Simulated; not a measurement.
# Se2SmZr, a composed functional: a self-consistent calculation at fixed positions

Program: an electronic-structure code (development build), plane waves with its own PAW datasets. The cell is a known structure type with other elements put in, then strained and with its atoms displaced. It was generated, and needn't be a real material.

## Input

Lengths are in Å, energies in eV and positions fractional. Keys for the starting density, mixing and convergence are left out.

```yaml
crystal:
  lattice:
    - [4.07884, -0.002146, -0.000229]
    - [-2.041279, 3.533661, 0.000755]
    - [0.000831, -2.353735, 7.275508]
  atoms:
    - { symbol: Se, position: [0.234189, 0.467042, 0.714579] }
    - { symbol: Se, position: [0.759003, 0.561154, 0.285709] }
    - { symbol: Sm, position: [0.471992, 0.975343, 0.4959] }
    - { symbol: Zr, position: [0.990262, 0.970481, 0.998681] }
kpoints:
  mp_grid: { grid: [5, 5, 3], shift: [0.5, 0.5, 0.5] }
magnetization:
  spin_polarized: false
scf:
  occupations: { method: gaussian, width: 0.0437 }
  lower_state_search: "off"
hamiltonian:
  pseudopotentials: { kind: paw }
  xc: { exchange: b88, correlation: pbe }
basis:
  ecutwfc: 420
```

## Result

- Free energy: -23431.0072 eV per cell, -5857.7518 eV per atom (its zero depends on the PAW datasets)
- Energy extrapolated to zero smearing: -23430.9941 eV per cell
- Valence electrons: 60
- k-points at the start of the run: 38
- Spin: not polarised

Electrons near each atom are the smooth valence density's integral over a sphere (radii in Å: Se 1.40, Sm 1.40, Zr 1.40). The spheres may overlap, only waves up to 11 Å⁻¹ are summed, and the values aren't ionic charges.

| Atom | Electrons |
|---|---|
| Se 1 | 15.10 |
| Se 2 | 15.14 |
| Sm 3 | 13.85 |
| Zr 4 | 9.70 |

Long-wave Fourier components of the smooth valence density, as its integral over the cell times exp(-iG·r), in electrons:

| h k l | d, Å | Re | Im |
|---|---|---|---|
| 0 0 1 | 7.276 | -10.3 | -0.27 |
| 0 0 2 | 3.638 | -4.57 | 0.69 |
| 1 -1 0 | 3.489 | 1.95 | -0.50 |
| 0 1 -1 | 3.487 | -4.89 | 0.07 |
| 1 0 0 | 3.486 | -1.13 | -1.29 |
| 1 -1 1 | 3.362 | -7.11 | -2.88 |
| 0 1 0 | 3.361 | -6.29 | 4.73 |
| 1 0 -1 | 3.359 | -7.05 | 1.29 |
| 1 -1 -1 | 2.967 | 33.7 | 1.35 |
| 0 1 -2 | 2.965 | 35.5 | 0.01 |
| 1 0 1 | 2.965 | 34.8 | 2.55 |
| 0 1 1 | 2.747 | 7.54 | -1.34 |
| 1 -1 2 | 2.746 | 1.95 | -0.64 |
| 1 0 -2 | 2.745 | 4.80 | -0.59 |

This state isn't known to be the ground state.
